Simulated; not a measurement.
# PbNiAs6, PBE: a self-consistent calculation at fixed positions

Program: an electronic-structure code (development build), plane waves with its own PAW datasets. The cell is a known structure type with other elements put in, then strained and with its atoms displaced. It was generated, and needn't be a real material.

## Input

Lengths are in Å, energies in eV and positions fractional. Keys for the starting density, mixing and convergence are left out.

```yaml
crystal:
  lattice:
    - [3.012095, 5.293656, -0.032802]
    - [-3.197838, 5.400895, -0.093607]
    - [0.116379, -3.630218, 5.542924]
  atoms:
    - { symbol: Pb, position: [0.501379, 0.500354, 0.49029] }
    - { symbol: Ni, position: [0.998357, 0.014733, 0.002347] }
    - { symbol: As, position: [0.213418, 0.63344, 0.769255] }
    - { symbol: As, position: [0.901276, 0.242437, 0.754191] }
    - { symbol: As, position: [0.634941, 0.895489, 0.769408] }
    - { symbol: As, position: [0.765578, 0.357634, 0.23588] }
    - { symbol: As, position: [0.11426, 0.769292, 0.250797] }
    - { symbol: As, position: [0.377017, 0.118874, 0.243207] }
kpoints:
  mp_grid: { grid: [4, 4, 4], shift: [0.5, 0.0, 0.5] }
magnetization:
  spin_polarized: false
scf:
  occupations: { method: methfessel_paxton, width: 0.0206 }
  lower_state_search: "off"
hamiltonian:
  pseudopotentials: { kind: paw }
  xc: pbe
basis:
  ecutwfc: 420
```

## Result

- Free energy: -46875.0077 eV per cell, -5859.3760 eV per atom (its zero depends on the PAW datasets)
- Energy extrapolated to zero smearing: -46875.0077 eV per cell
- Valence electrons: 122
- k-points at the start of the run: 32
- Spin: not polarised

Electrons near each atom are the smooth valence density's integral over a sphere (radii in Å: Pb 1.40, Ni 1.38, As 1.40). The spheres may overlap, only waves up to 11 Å⁻¹ are summed, and the values aren't ionic charges.

| Atom | Electrons |
|---|---|
| Pb 1 | 12.64 |
| Ni 2 | 18.44 |
| As 3 | 13.87 |
| As 4 | 13.82 |
| As 5 | 13.93 |
| As 6 | 14.07 |
| As 7 | 13.87 |
| As 8 | 13.99 |

Long-wave Fourier components of the smooth valence density, as its integral over the cell times exp(-iG·r), in electrons:

| h k l | d, Å | Re | Im |
|---|---|---|---|
| 0 0 1 | 5.499 | 10.3 | -1.08 |
| 0 1 0 | 5.130 | 10.3 | -2.90 |
| 1 1 -1 | 5.119 | 8.52 | 3.27 |
| 1 0 0 | 5.043 | 11.8 | 0.22 |
| 0 1 -1 | 4.607 | 35.9 | -0.69 |
| 1 0 -1 | 4.443 | 33.8 | -2.72 |
| 1 1 0 | 4.438 | 33.7 | 0.65 |
| 1 1 -2 | 3.302 | 18.7 | -2.37 |
| 1 0 1 | 3.260 | 14.1 | 3.51 |
| 0 1 1 | 3.244 | 13.5 | -1.29 |
| 1 2 -1 | 3.136 | -8.74 | -0.37 |
| 1 -1 0 | 3.103 | -8.42 | 0.83 |
| 2 1 -1 | 3.045 | -4.71 | -1.32 |
| 0 1 -2 | 2.859 | 7.02 | 0.54 |

This state isn't known to be the ground state.
